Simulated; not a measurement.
# Zn2Cr4Br8, r2SCAN: a self-consistent calculation at fixed positions

Program: an electronic-structure code (development build), plane waves with its own PAW datasets. The cell is a known structure type with other elements put in, at an estimated volume. It was generated, and needn't be a real material.

## Input

Lengths are in Å, energies in eV and positions fractional. Keys for the starting density, mixing and convergence are left out.

```yaml
crystal:
  lattice:
    - [0.0, 5.613488, 5.613488]
    - [5.613488, 0.0, 5.613488]
    - [5.613488, 5.613488, 0.0]
  atoms:
    - { symbol: Zn, position: [0.125, 0.125, 0.125] }
    - { symbol: Zn, position: [0.875, 0.875, 0.875] }
    - { symbol: Cr, position: [0.5, 0.5, 0.5] }
    - { symbol: Cr, position: [0.0, 0.5, 0.5] }
    - { symbol: Cr, position: [0.5, 0.5, 0.0] }
    - { symbol: Cr, position: [0.5, 0.0, 0.5] }
    - { symbol: Br, position: [0.2614, 0.2614, 0.2614] }
    - { symbol: Br, position: [0.2842, 0.7386, 0.7386] }
    - { symbol: Br, position: [0.2614, 0.2614, 0.7158] }
    - { symbol: Br, position: [0.7386, 0.2842, 0.7386] }
    - { symbol: Br, position: [0.7158, 0.2614, 0.2614] }
    - { symbol: Br, position: [0.7386, 0.7386, 0.7386] }
    - { symbol: Br, position: [0.2614, 0.7158, 0.2614] }
    - { symbol: Br, position: [0.7386, 0.7386, 0.2842] }
kpoints:
  mp_grid: { grid: [3, 3, 3], shift: [0.0, 0.0, 0.0] }
magnetization:
  spin_polarized: false
scf:
  occupations: { method: fermi_dirac }
  lower_state_search: "off"
hamiltonian:
  pseudopotentials: { kind: paw }
  xc: r2scan
basis:
  ecutwfc: 500
```

## Result

- Free energy: -42521.8305 eV per cell, -3037.2736 eV per atom (its zero depends on the PAW datasets)
- Energy extrapolated to zero smearing: -42521.3959 eV per cell
- Valence electrons: 136
- k-points at the start of the run: 4
- Spin: not polarised

Electrons near each atom are the smooth valence density's integral over a sphere (radii in Å: Zn 1.40, Cr 1.40, Br 1.40). The spheres may overlap, only waves up to 11 Å⁻¹ are summed, and the values aren't ionic charges.

| Atom | Electrons |
|---|---|
| Zn 1 | 10.98 |
| Zn 2 | 10.98 |
| Cr 3 | 12.97 |
| Cr 4 | 12.97 |
| Cr 5 | 12.97 |
| Cr 6 | 12.97 |
| Br 7 | 6.15 |
| Br 8 | 6.15 |
| Br 9 | 6.15 |
| Br 10 | 6.15 |
| Br 11 | 6.15 |
| Br 12 | 6.15 |
| Br 13 | 6.15 |
| Br 14 | 6.15 |

Long-wave Fourier components of the smooth valence density, as its integral over the cell times exp(-iG·r), in electrons:

| h k l | d, Å | Re | Im |
|---|---|---|---|
| 0 0 1 | 6.482 | -14.8 | 0.00 |
| 0 1 0 | 6.482 | -14.8 | 0.00 |
| 1 0 0 | 6.482 | -14.8 | 0.00 |
| 1 1 1 | 6.482 | 14.8 | 0.00 |
| 1 2 1 | 3.969 | -19.7 | 0.00 |
| 2 1 1 | 3.969 | -19.7 | 0.00 |
| 0 1 -1 | 3.969 | 19.7 | 0.00 |
| 1 0 -1 | 3.969 | 19.7 | 0.00 |
| 1 1 2 | 3.969 | -19.7 | 0.00 |
| 1 -1 0 | 3.969 | 19.7 | 0.00 |
| 0 1 2 | 3.385 | -31.8 | 0.00 |
| 0 2 1 | 3.385 | -31.8 | 0.00 |
| 1 0 2 | 3.385 | -31.8 | 0.00 |
| 1 1 -1 | 3.385 | 31.8 | 0.00 |

This state isn't known to be the ground state.
